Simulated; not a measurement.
# Nd4Sn2Zn10, LDA: a self-consistent calculation at fixed positions

Program: an electronic-structure code (development build), plane waves with its own PAW datasets. The cell is a slab in vacuum. It was generated, and needn't be a real material.

## Input

Lengths are in Å, energies in eV and positions fractional. Keys for the starting density, mixing and convergence are left out.

```yaml
crystal:
  lattice:
    - [9.983129, 0.0, 0.0]
    - [2.898558, -10.092401, 0.0]
    - [0.0, 0.0, 14.902235]
  atoms:
    - { symbol: Nd, position: [0.801883, 0.507936, 0.089565] }
    - { symbol: Nd, position: [0.27341, 0.631223, 0.039981] }
    - { symbol: Nd, position: [0.099505, 0.189739, 0.168369] }
    - { symbol: Nd, position: [0.543846, 0.058424, 0.069578] }
    - { symbol: Sn, position: [0.795132, 0.197274, 0.083977] }
    - { symbol: Sn, position: [0.268577, 0.946411, 0.042418] }
    - { symbol: Zn, position: [0.951017, 0.733265, 0.102436] }
    - { symbol: Zn, position: [0.492784, 0.576654, 0.187074] }
    - { symbol: Zn, position: [0.129796, 0.405766, 0.029017] }
    - { symbol: Zn, position: [0.697472, 0.805993, 0.157195] }
    - { symbol: Zn, position: [0.091407, 0.511368, 0.184438] }
    - { symbol: Zn, position: [0.524518, 0.755305, 0.058224] }
    - { symbol: Zn, position: [0.115318, 0.871326, 0.164061] }
    - { symbol: Zn, position: [0.564875, 0.382722, 0.062138] }
    - { symbol: Zn, position: [0.860272, 0.990485, 0.187795] }
    - { symbol: Zn, position: [0.339277, 0.383472, 0.163246] }
kpoints:
  mp_grid: { grid: [2, 2, 1], shift: [0.0, 0.0, 0.0] }
magnetization:
  spin_polarized: false
scf:
  occupations: { method: fermi_dirac }
  lower_state_search: "off"
hamiltonian:
  pseudopotentials: { kind: paw }
  xc: lda
basis:
  ecutwfc: 420
```

## Result

- Free energy: -72781.0151 eV per cell, -4548.8134 eV per atom (its zero depends on the PAW datasets)
- Energy extrapolated to zero smearing: -72779.4636 eV per cell
- Valence electrons: 204
- k-points at the start of the run: 4
- Spin: not polarised

Electrons near each atom are the smooth valence density's integral over a sphere (radii in Å: Nd 1.40, Sn 1.40, Zn 1.40). The spheres may overlap, only waves up to 11 Å⁻¹ are summed, and the values aren't ionic charges.

| Atom | Electrons |
|---|---|
| Nd 1 | 11.50 |
| Nd 2 | 11.53 |
| Nd 3 | 11.47 |
| Nd 4 | 11.47 |
| Sn 5 | 12.35 |
| Sn 6 | 12.29 |
| Zn 7 | 11.16 |
| Zn 8 | 11.01 |
| Zn 9 | 11.08 |
| Zn 10 | 11.19 |
| Zn 11 | 11.19 |
| Zn 12 | 11.20 |
| Zn 13 | 11.19 |
| Zn 14 | 11.20 |
| Zn 15 | 11.11 |
| Zn 16 | 11.11 |

Long-wave Fourier components of the smooth valence density, as its integral over the cell times exp(-iG·r), in electrons:

| h k l | d, Å | Re | Im |
|---|---|---|---|
| 0 0 1 | 14.902 | 144 | -119 |
| 0 1 0 | 10.092 | -13.8 | 12.6 |
| 1 0 0 | 9.595 | 3.68 | -7.83 |
| 0 1 1 | 8.356 | -2.03 | 14.7 |
| 0 1 -1 | 8.356 | -18.7 | 1.74 |
| 1 1 0 | 8.171 | 7.62 | 7.91 |
| 1 0 1 | 8.068 | -4.42 | -16.6 |
| 1 0 -1 | 8.068 | -5.19 | 4.59 |
| 0 0 2 | 7.451 | 26.0 | -138 |
| 1 1 1 | 7.165 | 14.9 | -4.44 |
| 1 1 -1 | 7.165 | -6.24 | 5.85 |
| 1 -1 0 | 6.157 | 5.91 | 17.6 |
| 0 1 2 | 5.994 | 5.19 | 6.38 |
| 0 1 -2 | 5.994 | -13.5 | -7.76 |

This state isn't known to be the ground state.
